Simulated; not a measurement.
# MnF6Rb2C, a composed functional: a self-consistent calculation at fixed positions

Program: an electronic-structure code (development build), plane waves with its own PAW datasets. The cell is a known structure type with other elements put in, at an estimated volume. It was generated, and needn't be a real material.

## Input

Lengths are in Å, energies in eV and positions fractional. Keys for the starting density, mixing and convergence are left out.

```yaml
crystal:
  lattice:
    - [0.0, 4.21024677, 4.21024677]
    - [4.21024677, 0.0, 4.21024677]
    - [4.21024677, 4.21024677, 0.0]
  atoms:
    - { symbol: Mn, position: [0.0, 0.0, 0.0] }
    - { symbol: F, position: [0.7843, 0.2157, 0.2157] }
    - { symbol: F, position: [0.2157, 0.7843, 0.2157] }
    - { symbol: F, position: [0.2157, 0.7843, 0.7843] }
    - { symbol: F, position: [0.7843, 0.2157, 0.7843] }
    - { symbol: F, position: [0.2157, 0.2157, 0.7843] }
    - { symbol: F, position: [0.7843, 0.7843, 0.2157] }
    - { symbol: Rb, position: [0.25, 0.25, 0.25] }
    - { symbol: Rb, position: [0.75, 0.75, 0.75] }
    - { symbol: C, position: [0.5, 0.5, 0.5] }
kpoints:
  mp_grid: { grid: [4, 4, 4], shift: [0.0, 0.0, 0.0] }
magnetization:
  spin_polarized: false
scf:
  occupations: { method: gaussian, width: 0.1365 }
  lower_state_search: "off"
hamiltonian:
  pseudopotentials: { kind: paw }
  xc: { exchange: r2scan, correlation: pbesol }
basis:
  ecutwfc: 500
```

## Result

- Free energy: -15595.5299 eV per cell, -1559.5530 eV per atom (its zero depends on the PAW datasets)
- Energy extrapolated to zero smearing: -15595.4300 eV per cell
- Valence electrons: 79
- k-points at the start of the run: 8
- Spin: not polarised

Electrons near each atom are the smooth valence density's integral over a sphere (radii in Å: Mn 1.40, F 0.96, Rb 1.40, C 1.06). The spheres may overlap, only waves up to 11 Å⁻¹ are summed, and the values aren't ionic charges.

| Atom | Electrons |
|---|---|
| Mn 1 | 16.61 |
| F 2 | 6.76 |
| F 3 | 6.76 |
| F 4 | 6.76 |
| F 5 | 6.76 |
| F 6 | 6.76 |
| F 7 | 6.76 |
| Rb 8 | 7.48 |
| Rb 9 | 7.48 |
| C 10 | 2.77 |

Long-wave Fourier components of the smooth valence density, as its integral over the cell times exp(-iG·r), in electrons:

| h k l | d, Å | Re | Im |
|---|---|---|---|
| 0 0 1 | 4.862 | 17.8 | 0.00 |
| 0 1 0 | 4.862 | 17.8 | 0.00 |
| 1 0 0 | 4.862 | 17.8 | 0.00 |
| 1 1 1 | 4.862 | 17.8 | 0.00 |
| 0 1 1 | 4.210 | 16.7 | 0.00 |
| 1 0 1 | 4.210 | 16.7 | 0.00 |
| 1 1 0 | 4.210 | 16.7 | 0.00 |
| 0 1 -1 | 2.977 | 11.4 | 0.00 |
| 1 0 -1 | 2.977 | 11.4 | 0.00 |
| 1 1 2 | 2.977 | 11.4 | 0.00 |
| 1 2 1 | 2.977 | 11.4 | 0.00 |
| 1 -1 0 | 2.977 | 11.4 | 0.00 |
| 2 1 1 | 2.977 | 11.4 | 0.00 |
| 0 1 2 | 2.539 | 5.82 | 0.00 |

This state isn't known to be the ground state.
